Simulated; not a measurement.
# Ti8O24Ca8, PBE +U: a self-consistent calculation at fixed positions

Program: an electronic-structure code (development build), plane waves with its own PAW datasets. The cell is a crystal's, with a point defect. It was generated, and needn't be a real material.

## Input

Lengths are in Å, energies in eV and positions fractional. Keys for the starting density, mixing and convergence are left out.

```yaml
crystal:
  lattice:
    - [7.73571169, 0.0, 0.0]
    - [0.0, 7.73571169, 0.0]
    - [0.0, 0.0, 7.73571169]
  atoms:
    - { symbol: Ti, position: [0.0, 0.0, 0.0] }
    - { symbol: Ti, position: [0.0, 0.0, 0.5] }
    - { symbol: Ti, position: [0.0, 0.5, 0.0] }
    - { symbol: Ti, position: [0.0, 0.5, 0.5] }
    - { symbol: Ti, position: [0.5, 0.0, 0.0] }
    - { symbol: Ti, position: [0.5, 0.0, 0.5] }
    - { symbol: Ti, position: [0.5, 0.5, 0.015589309] }
    - { symbol: Ti, position: [0.5, 0.5, 0.484410691] }
    - { symbol: O, position: [0.25, 0.0, 0.0] }
    - { symbol: O, position: [0.25, 0.0, 0.5] }
    - { symbol: O, position: [0.25, 0.5, 0.0] }
    - { symbol: O, position: [0.25, 0.5, 0.5] }
    - { symbol: O, position: [0.75, 0.0, 0.0] }
    - { symbol: O, position: [0.75, 0.0, 0.5] }
    - { symbol: O, position: [0.75, 0.5, 0.0] }
    - { symbol: O, position: [0.75, 0.5, 0.5] }
    - { symbol: O, position: [0.0, 0.25, 0.0] }
    - { symbol: O, position: [0.0, 0.25, 0.5] }
    - { symbol: O, position: [0.0, 0.75, 0.0] }
    - { symbol: O, position: [0.0, 0.75, 0.5] }
    - { symbol: O, position: [0.5, 0.25, 0.0] }
    - { symbol: O, position: [0.5, 0.25, 0.5] }
    - { symbol: O, position: [0.5, 0.75, 0.0] }
    - { symbol: O, position: [0.5, 0.75, 0.5] }
    - { symbol: O, position: [0.0, 0.0, 0.25] }
    - { symbol: O, position: [0.0, 0.0, 0.75] }
    - { symbol: O, position: [0.0, 0.5, 0.25] }
    - { symbol: O, position: [0.0, 0.5, 0.75] }
    - { symbol: O, position: [0.5, 0.0, 0.25] }
    - { symbol: O, position: [0.5, 0.0, 0.75] }
    - { symbol: O, position: [0.5, 0.5, 0.25] }
    - { symbol: O, position: [0.5, 0.5, 0.75], spin: 1.0 }
    - { symbol: Ca, position: [0.25, 0.25, 0.25] }
    - { symbol: Ca, position: [0.25, 0.25, 0.75] }
    - { symbol: Ca, position: [0.25, 0.75, 0.25] }
    - { symbol: Ca, position: [0.25, 0.75, 0.75] }
    - { symbol: Ca, position: [0.75, 0.25, 0.25] }
    - { symbol: Ca, position: [0.75, 0.25, 0.75] }
    - { symbol: Ca, position: [0.75, 0.75, 0.25] }
    - { symbol: Ca, position: [0.75, 0.75, 0.75] }
kpoints:
  mp_grid: { grid: [3, 3, 3], shift: [0.5, 0.5, 0.5] }
magnetization:
  spin_polarized: true
scf:
  occupations: { method: fermi_dirac }
hamiltonian:
  pseudopotentials: { kind: paw }
  xc: pbe
  hubbard:
    projectors: all-electron-ortho-atomic
    sites: [{ species: O, l: p, u_eff: 5.36 }]
basis:
  ecutwfc: 420
total_charge: 1
```

## Result

- Free energy: -48175.2222 eV per cell, -1204.3806 eV per atom (its zero depends on the PAW datasets)
- Energy extrapolated to zero smearing: -48175.2188 eV per cell
- Valence electrons: 319
- k-points at the start of the run: 14 (the crystal's symmetry wasn't imposed)
- Spin: collinear

Electrons near each atom are the smooth valence density's integral over a sphere (radii in Å: Ti 1.40, O 0.95, Ca 1.40). The spheres may overlap, only waves up to 11 Å⁻¹ are summed, and the values aren't ionic charges. The spin moments are the program's own, from other spheres that don't overlap.

| Atom | Electrons | Spin moment, μB |
|---|---|---|
| Ti 1 | 12.08 | 0.00 |
| Ti 2 | 12.08 | 0.00 |
| Ti 3 | 12.08 | 0.00 |
| Ti 4 | 12.08 | 0.00 |
| Ti 5 | 12.08 | 0.00 |
| Ti 6 | 12.08 | 0.00 |
| Ti 7 | 12.19 | -0.02 |
| Ti 8 | 12.19 | -0.02 |
| O 9 | 5.80 | 0.00 |
| O 10 | 5.80 | 0.00 |
| O 11 | 5.80 | 0.02 |
| O 12 | 5.80 | 0.02 |
| O 13 | 5.80 | 0.00 |
| O 14 | 5.80 | 0.00 |
| O 15 | 5.80 | 0.02 |
| O 16 | 5.80 | 0.02 |
| O 17 | 5.80 | 0.00 |
| O 18 | 5.80 | 0.00 |
| O 19 | 5.80 | 0.00 |
| O 20 | 5.80 | 0.00 |
| O 21 | 5.80 | 0.02 |
| O 22 | 5.80 | 0.02 |
| O 23 | 5.80 | 0.02 |
| O 24 | 5.80 | 0.02 |
| O 25 | 5.80 | 0.00 |
| O 26 | 5.80 | 0.00 |
| O 27 | 5.80 | 0.01 |
| O 28 | 5.80 | 0.00 |
| O 29 | 5.80 | 0.01 |
| O 30 | 5.80 | 0.00 |
| O 31 | 5.89 | -0.01 |
| O 32 | 5.55 | 0.73 |
| Ca 33 | 8.30 | 0.00 |
| Ca 34 | 8.30 | 0.00 |
| Ca 35 | 8.30 | 0.00 |
| Ca 36 | 8.30 | 0.00 |
| Ca 37 | 8.30 | 0.00 |
| Ca 38 | 8.30 | 0.00 |
| Ca 39 | 8.30 | 0.00 |
| Ca 40 | 8.30 | 0.00 |

Long-wave Fourier components of the smooth valence density, as its integral over the cell times exp(-iG·r), in electrons:

| h k l | d, Å | Re | Im |
|---|---|---|---|
| 0 0 1 | 7.736 | 0.00 | -2.20 |
| 0 1 0 | 7.736 | 0.28 | 0.00 |
| 1 0 0 | 7.736 | 0.28 | 0.00 |
| 0 1 1 | 5.470 | 0.00 | 2.05 |
| 0 1 -1 | 5.470 | 0.00 | -2.05 |
| 1 0 1 | 5.470 | 0.00 | 2.05 |
| 1 0 -1 | 5.470 | 0.00 | -2.05 |
| 1 1 0 | 5.470 | -0.27 | 0.00 |
| 1 -1 0 | 5.470 | -0.20 | 0.00 |
| 1 1 1 | 4.466 | 0.00 | -1.97 |
| 1 1 -1 | 4.466 | 0.00 | 1.97 |
| 1 -1 1 | 4.466 | 0.00 | -1.88 |
| 1 -1 -1 | 4.466 | 0.00 | 1.88 |
| 0 0 2 | 3.868 | 55.1 | 0.00 |

This state isn't known to be the ground state.
